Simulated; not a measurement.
# Cl2Si6P4, r2SCAN: a self-consistent calculation at fixed positions

Program: an electronic-structure code (development build), plane waves with its own PAW datasets. The cell is a known structure type with other elements put in, at an estimated volume, with no exact symmetry. It was generated, and needn't be a real material.

## Input

Lengths are in Å, energies in eV and positions fractional. Keys for the starting density, mixing and convergence are left out.

```yaml
crystal:
  lattice:
    - [3.81796306, -0.00813887, 0.01629847]
    - [-1.91603008, 3.33434292, -0.01981534]
    - [0.06446701, -0.05328731, 15.22602333]
  atoms:
    - { symbol: Cl, position: [0.984893, 0.009061, 0.502333] }
    - { symbol: Cl, position: [0.037416, 0.032796, 0.007199] }
    - { symbol: Si, position: [0.631597, 0.842425, 0.249707] }
    - { symbol: Si, position: [0.797004, 0.637627, 0.751098] }
    - { symbol: Si, position: [0.140817, 0.828369, 0.248721] }
    - { symbol: Si, position: [0.316255, 0.191471, 0.748873] }
    - { symbol: Si, position: [0.141944, 0.276155, 0.251132] }
    - { symbol: Si, position: [0.815496, 0.128362, 0.750066] }
    - { symbol: P, position: [0.659236, 0.352368, 0.370501] }
    - { symbol: P, position: [0.393397, 0.72224, 0.863281] }
    - { symbol: P, position: [0.722335, 0.378356, 0.142417] }
    - { symbol: P, position: [0.3649, 0.671575, 0.634524] }
kpoints:
  mp_grid: { grid: [5, 5, 2], shift: [0.5, 0.0, 0.5] }
magnetization:
  spin_polarized: false
scf:
  occupations: { method: fermi_dirac, width: 0.0283 }
  lower_state_search: "off"
hamiltonian:
  pseudopotentials: { kind: paw }
  xc: r2scan
basis:
  ecutwfc: 500
```

## Result

- Free energy: -9008.8275 eV per cell, -750.7356 eV per atom (its zero depends on the PAW datasets)
- Energy extrapolated to zero smearing: -9008.8186 eV per cell
- Valence electrons: 58
- k-points at the start of the run: 25
- Spin: not polarised

Electrons near each atom are the smooth valence density's integral over a sphere (radii in Å: Cl 1.28, Si 1.40, P 1.39). The spheres may overlap, only waves up to 11 Å⁻¹ are summed, and the values aren't ionic charges.

| Atom | Electrons |
|---|---|
| Cl 1 | 6.12 |
| Cl 2 | 6.11 |
| Si 3 | 5.42 |
| Si 4 | 5.46 |
| Si 5 | 5.57 |
| Si 6 | 5.45 |
| Si 7 | 5.44 |
| Si 8 | 5.51 |
| P 9 | 4.21 |
| P 10 | 4.38 |
| P 11 | 4.47 |
| P 12 | 4.34 |

Long-wave Fourier components of the smooth valence density, as its integral over the cell times exp(-iG·r), in electrons:

| h k l | d, Å | Re | Im |
|---|---|---|---|
| 0 0 1 | 15.225 | -0.32 | -0.22 |
| 0 0 2 | 7.613 | -9.26 | -0.70 |
| 0 0 3 | 5.075 | -0.54 | -0.44 |
| 0 0 4 | 3.806 | 11.1 | -0.45 |
| 0 1 0 | 3.330 | 5.73 | -0.54 |
| 1 -1 0 | 3.318 | 6.45 | 0.85 |
| 1 0 0 | 3.306 | 4.63 | 0.60 |
| 0 1 -1 | 3.258 | 3.10 | -0.38 |
| 1 -1 1 | 3.249 | -3.89 | -0.05 |
| 0 1 1 | 3.249 | -2.64 | -0.04 |
| 1 -1 -1 | 3.235 | 3.21 | -1.09 |
| 1 0 1 | 3.234 | 2.55 | -2.68 |
| 1 0 -1 | 3.228 | -2.01 | 0.73 |
| 0 1 -2 | 3.059 | 6.04 | -1.09 |

This state isn't known to be the ground state.
